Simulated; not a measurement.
# F6SrCs2Ca, a composed functional: a self-consistent calculation at fixed positions

Program: an electronic-structure code (development build), plane waves with its own PAW datasets. The cell is a known structure type with other elements put in, at an estimated volume. It was generated, and needn't be a real material.

## Input

Lengths are in Å, energies in eV and positions fractional. Keys for the starting density, mixing and convergence are left out.

```yaml
crystal:
  lattice:
    - [0.0, 4.599276, 4.599276]
    - [4.599276, 0.0, 4.599276]
    - [4.599276, 4.599276, 0.0]
  atoms:
    - { symbol: F, position: [0.75, 0.25, 0.25] }
    - { symbol: F, position: [0.25, 0.75, 0.25] }
    - { symbol: F, position: [0.25, 0.75, 0.75] }
    - { symbol: F, position: [0.75, 0.25, 0.75] }
    - { symbol: F, position: [0.25, 0.25, 0.75] }
    - { symbol: F, position: [0.75, 0.75, 0.25] }
    - { symbol: Sr, position: [0.0, 0.0, 0.0] }
    - { symbol: Cs, position: [0.25, 0.25, 0.25] }
    - { symbol: Cs, position: [0.75, 0.75, 0.75] }
    - { symbol: Ca, position: [0.5, 0.5, 0.5] }
kpoints:
  mp_grid: { grid: [4, 4, 4], shift: [0.0, 0.0, 0.0] }
magnetization:
  spin_polarized: false
scf:
  occupations: { method: fermi_dirac }
  lower_state_search: "off"
hamiltonian:
  pseudopotentials: { kind: paw }
  xc: { exchange: r2scan, correlation: pbe }
basis:
  ecutwfc: 500
```

## Result

- Free energy: -21625.2396 eV per cell, -2162.5240 eV per atom (its zero depends on the PAW datasets)
- Energy extrapolated to zero smearing: -21625.2396 eV per cell
- Valence electrons: 80
- k-points at the start of the run: 8
- Spin: not polarised

Electrons near each atom are the smooth valence density's integral over a sphere (radii in Å: F 0.96, Sr 1.40, Cs 1.40, Ca 1.40). The spheres may overlap, only waves up to 11 Å⁻¹ are summed, and the values aren't ionic charges.

| Atom | Electrons |
|---|---|
| F 1 | 6.76 |
| F 2 | 6.76 |
| F 3 | 6.76 |
| F 4 | 6.76 |
| F 5 | 6.76 |
| F 6 | 6.76 |
| Sr 7 | 8.26 |
| Cs 8 | 6.70 |
| Cs 9 | 6.70 |
| Ca 10 | 8.51 |

Long-wave Fourier components of the smooth valence density, as its integral over the cell times exp(-iG·r), in electrons:

| h k l | d, Å | Re | Im |
|---|---|---|---|
| 0 0 1 | 5.311 | -0.43 | 0.00 |
| 0 1 0 | 5.311 | -0.43 | 0.00 |
| 1 0 0 | 5.311 | -0.43 | 0.00 |
| 1 1 1 | 5.311 | -0.43 | 0.00 |
| 0 1 1 | 4.599 | 16.4 | 0.00 |
| 1 0 1 | 4.599 | 16.4 | 0.00 |
| 1 1 0 | 4.599 | 16.4 | 0.00 |
| 1 2 1 | 3.252 | 6.45 | 0.00 |
| 2 1 1 | 3.252 | 6.45 | 0.00 |
| 0 1 -1 | 3.252 | 6.45 | 0.00 |
| 1 0 -1 | 3.252 | 6.45 | 0.00 |
| 1 1 2 | 3.252 | 6.45 | 0.00 |
| 1 -1 0 | 3.252 | 6.45 | 0.00 |
| 0 1 2 | 2.773 | -0.99 | 0.00 |

This state isn't known to be the ground state.
